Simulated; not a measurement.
# NaCd3, PBE: a self-consistent calculation at fixed positions

Program: an electronic-structure code (development build), plane waves with its own PAW datasets. The cell is a known structure type with other elements put in, at an estimated volume. It was generated, and needn't be a real material.

## Input

Lengths are in Å, energies in eV and positions fractional. Keys for the starting density, mixing and convergence are left out.

```yaml
crystal:
  lattice:
    - [4.523497, 0.0, 0.0]
    - [0.0, 4.523497, 0.0]
    - [0.0, 0.0, 4.523497]
  atoms:
    - { symbol: Na, position: [0.0, 0.0, 0.0] }
    - { symbol: Cd, position: [0.0, 0.5, 0.5] }
    - { symbol: Cd, position: [0.5, 0.0, 0.5] }
    - { symbol: Cd, position: [0.5, 0.5, 0.0] }
kpoints:
  mp_grid: { grid: [4, 4, 4], shift: [0.0, 0.0, 0.0] }
magnetization:
  spin_polarized: false
scf:
  occupations: { method: fermi_dirac, width: 0.0968 }
  lower_state_search: "off"
hamiltonian:
  pseudopotentials: { kind: paw }
  xc: pbe
basis:
  ecutwfc: 420
```

## Result

- Free energy: -26250.1625 eV per cell, -6562.5406 eV per atom (its zero depends on the PAW datasets)
- Energy extrapolated to zero smearing: -26250.1333 eV per cell
- Valence electrons: 69
- k-points at the start of the run: 10
- Spin: not polarised

Electrons near each atom are the smooth valence density's integral over a sphere (radii in Å: Na 1.40, Cd 1.40). The spheres may overlap, only waves up to 11 Å⁻¹ are summed, and the values aren't ionic charges.

| Atom | Electrons |
|---|---|
| Na 1 | 8.35 |
| Cd 2 | 18.69 |
| Cd 3 | 18.69 |
| Cd 4 | 18.69 |

Long-wave Fourier components of the smooth valence density, as its integral over the cell times exp(-iG·r), in electrons:

| h k l | d, Å | Re | Im |
|---|---|---|---|
| 0 0 1 | 4.524 | -8.92 | 0.00 |
| 0 1 0 | 4.524 | -8.92 | 0.00 |
| 1 0 0 | 4.524 | -8.92 | 0.00 |
| 0 1 1 | 3.199 | -7.19 | 0.00 |
| 0 1 -1 | 3.199 | -7.19 | 0.00 |
| 1 0 1 | 3.199 | -7.19 | 0.00 |
| 1 0 -1 | 3.199 | -7.19 | 0.00 |
| 1 1 0 | 3.199 | -7.19 | 0.00 |
| 1 -1 0 | 3.199 | -7.19 | 0.00 |
| 1 1 1 | 2.612 | 42.5 | 0.00 |
| 1 1 -1 | 2.612 | 42.5 | 0.00 |
| 1 -1 1 | 2.612 | 42.5 | 0.00 |
| 1 -1 -1 | 2.612 | 42.5 | 0.00 |
| 0 0 2 | 2.262 | 37.6 | 0.00 |

This state isn't known to be the ground state.
